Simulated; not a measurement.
# Sc4Ge2Se8, r2SCAN: a self-consistent calculation at fixed positions

Program: an electronic-structure code (development build), plane waves with its own PAW datasets. The cell is disordered. It was generated, and needn't be a real material.

## Input

Lengths are in Å, energies in eV and positions fractional. Keys for the starting density, mixing and convergence are left out.

```yaml
crystal:
  lattice:
    - [8.329757, -0.848836, 0.300454]
    - [-1.548105, 7.333878, -1.040384]
    - [0.382533, 1.441392, 5.90985]
  atoms:
    - { symbol: Sc, position: [0.489402, 0.328486, 0.2773] }
    - { symbol: Sc, position: [0.383364, 0.880819, 0.507947] }
    - { symbol: Sc, position: [0.299424, 0.196266, 0.820485] }
    - { symbol: Sc, position: [0.709069, 0.50997, 0.699813] }
    - { symbol: Ge, position: [0.208741, 0.46773, 0.494172] }
    - { symbol: Ge, position: [0.933311, 0.254173, 0.778326] }
    - { symbol: Se, position: [0.105816, 0.62741, 0.860881] }
    - { symbol: Se, position: [0.961946, 0.892226, 0.984829] }
    - { symbol: Se, position: [0.488386, 0.718183, 0.098898] }
    - { symbol: Se, position: [0.096477, 0.07015, 0.409702] }
    - { symbol: Se, position: [0.752514, 0.98623, 0.290755] }
    - { symbol: Se, position: [0.702786, 0.914039, 0.743214] }
    - { symbol: Se, position: [0.978255, 0.342742, 0.203288] }
    - { symbol: Se, position: [0.022157, 0.692756, 0.353367] }
kpoints:
  mp_grid: { grid: [3, 3, 3], shift: [0.0, 0.0, 0.5] }
magnetization:
  spin_polarized: false
scf:
  occupations: { method: fermi_dirac }
  lower_state_search: "off"
hamiltonian:
  pseudopotentials: { kind: paw }
  xc: r2scan
basis:
  ecutwfc: 500
```

## Result

- Free energy: -60991.5416 eV per cell, -4356.5387 eV per atom (its zero depends on the PAW datasets)
- Energy extrapolated to zero smearing: -60991.3439 eV per cell
- Valence electrons: 200
- k-points at the start of the run: 14
- Spin: not polarised

Electrons near each atom are the smooth valence density's integral over a sphere (radii in Å: Sc 1.40, Ge 1.40, Se 1.40). The spheres may overlap, only waves up to 11 Å⁻¹ are summed, and the values aren't ionic charges.

| Atom | Electrons |
|---|---|
| Sc 1 | 9.24 |
| Sc 2 | 9.24 |
| Sc 3 | 9.23 |
| Sc 4 | 9.16 |
| Ge 5 | 12.75 |
| Ge 6 | 12.67 |
| Se 7 | 14.89 |
| Se 8 | 14.89 |
| Se 9 | 14.85 |
| Se 10 | 14.86 |
| Se 11 | 14.83 |
| Se 12 | 14.91 |
| Se 13 | 14.89 |
| Se 14 | 14.88 |

Long-wave Fourier components of the smooth valence density, as its integral over the cell times exp(-iG·r), in electrons:

| h k l | d, Å | Re | Im |
|---|---|---|---|
| 1 0 0 | 7.932 | 41.9 | -0.54 |
| 0 1 0 | 7.159 | 8.86 | 12.5 |
| 1 -1 0 | 6.411 | 3.23 | 32.4 |
| 0 0 1 | 6.041 | -5.73 | -8.05 |
| 1 0 1 | 5.067 | -2.55 | 11.2 |
| 0 1 1 | 4.893 | -0.90 | 8.37 |
| 1 1 0 | 4.638 | -7.17 | 13.6 |
| 1 0 -1 | 4.582 | 5.54 | 15.3 |
| 1 -1 -1 | 4.431 | -0.09 | 6.55 |
| 0 1 -1 | 4.383 | -2.07 | 13.8 |
| 1 -1 1 | 4.363 | 7.39 | 0.63 |
| 2 -1 0 | 4.051 | -29.2 | 2.76 |
| 2 0 0 | 3.966 | 25.8 | -11.2 |
| 1 1 1 | 3.940 | 10.9 | -11.0 |

This state isn't known to be the ground state.
